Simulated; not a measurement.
# Rh4P8, PBE: a self-consistent calculation at fixed positions

Program: an electronic-structure code (development build), plane waves with its own PAW datasets. The cell is a known structure type with other elements put in, then strained and with its atoms displaced. It was generated, and needn't be a real material.

## Input

Lengths are in Å, energies in eV and positions fractional. Keys for the starting density, mixing and convergence are left out.

```yaml
crystal:
  lattice:
    - [5.898717, -0.005511, 0.041612]
    - [-0.005526, 5.750319, 0.137154]
    - [-2.324392, 0.13008, 5.377857]
  atoms:
    - { symbol: Rh, position: [0.294708, 0.982807, 0.291319] }
    - { symbol: Rh, position: [0.690178, 0.494229, 0.212355] }
    - { symbol: Rh, position: [0.693712, 0.00042, 0.709768] }
    - { symbol: Rh, position: [0.265963, 0.487274, 0.781861] }
    - { symbol: P, position: [0.340214, 0.37667, 0.159977] }
    - { symbol: P, position: [0.700144, 0.864785, 0.328634] }
    - { symbol: P, position: [0.660676, 0.624925, 0.821975] }
    - { symbol: P, position: [0.340466, 0.129292, 0.693077] }
    - { symbol: P, position: [0.163717, 0.628509, 0.383793] }
    - { symbol: P, position: [0.849782, 0.11039, 0.147183] }
    - { symbol: P, position: [0.845115, 0.387038, 0.638763] }
    - { symbol: P, position: [0.13708, 0.864936, 0.879978] }
kpoints:
  mp_grid: { grid: [4, 3, 4], shift: [0.0, 0.5, 0.5] }
magnetization:
  spin_polarized: false
scf:
  occupations: { method: fermi_dirac }
  lower_state_search: "off"
hamiltonian:
  pseudopotentials: { kind: paw }
  xc: pbe
basis:
  ecutwfc: 420
```

## Result

- Free energy: -31662.7012 eV per cell, -2638.5584 eV per atom (its zero depends on the PAW datasets)
- Energy extrapolated to zero smearing: -31662.6871 eV per cell
- Valence electrons: 108
- k-points at the start of the run: 24
- Spin: not polarised

Electrons near each atom are the smooth valence density's integral over a sphere (radii in Å: Rh 1.40, P 1.39). The spheres may overlap, only waves up to 11 Å⁻¹ are summed, and the values aren't ionic charges.

| Atom | Electrons |
|---|---|
| Rh 1 | 16.69 |
| Rh 2 | 16.93 |
| Rh 3 | 16.80 |
| Rh 4 | 17.03 |
| P 5 | 5.33 |
| P 6 | 5.00 |
| P 7 | 4.93 |
| P 8 | 5.01 |
| P 9 | 4.72 |
| P 10 | 4.72 |
| P 11 | 4.76 |
| P 12 | 4.60 |

Long-wave Fourier components of the smooth valence density, as the integral over the cell of the density times exp(-iG·r), in electrons:

| h k l | d, Å | Re | Im |
|---|---|---|---|
| 0 1 0 | 5.745 | -0.36 | 0.62 |
| 1 0 0 | 5.431 | -14.5 | -0.85 |
| 0 0 1 | 5.389 | -0.75 | 0.44 |
| 1 0 -1 | 4.900 | -0.58 | -2.29 |
| 0 1 1 | 4.027 | -8.04 | -1.68 |
| 1 1 0 | 3.981 | -1.15 | 1.60 |
| 1 -1 0 | 3.914 | -1.31 | 0.32 |
| 0 1 -1 | 3.841 | -12.1 | -0.37 |
| 1 -1 -1 | 3.781 | 44.6 | 1.61 |
| 1 1 -1 | 3.678 | 43.3 | 7.54 |
| 1 0 1 | 3.244 | 1.05 | 1.78 |
| 2 0 -1 | 2.927 | -2.44 | -0.03 |
| 1 0 -2 | 2.908 | -7.17 | -1.84 |
| 1 1 1 | 2.873 | -27.5 | -5.97 |

This state isn't known to be the ground state.
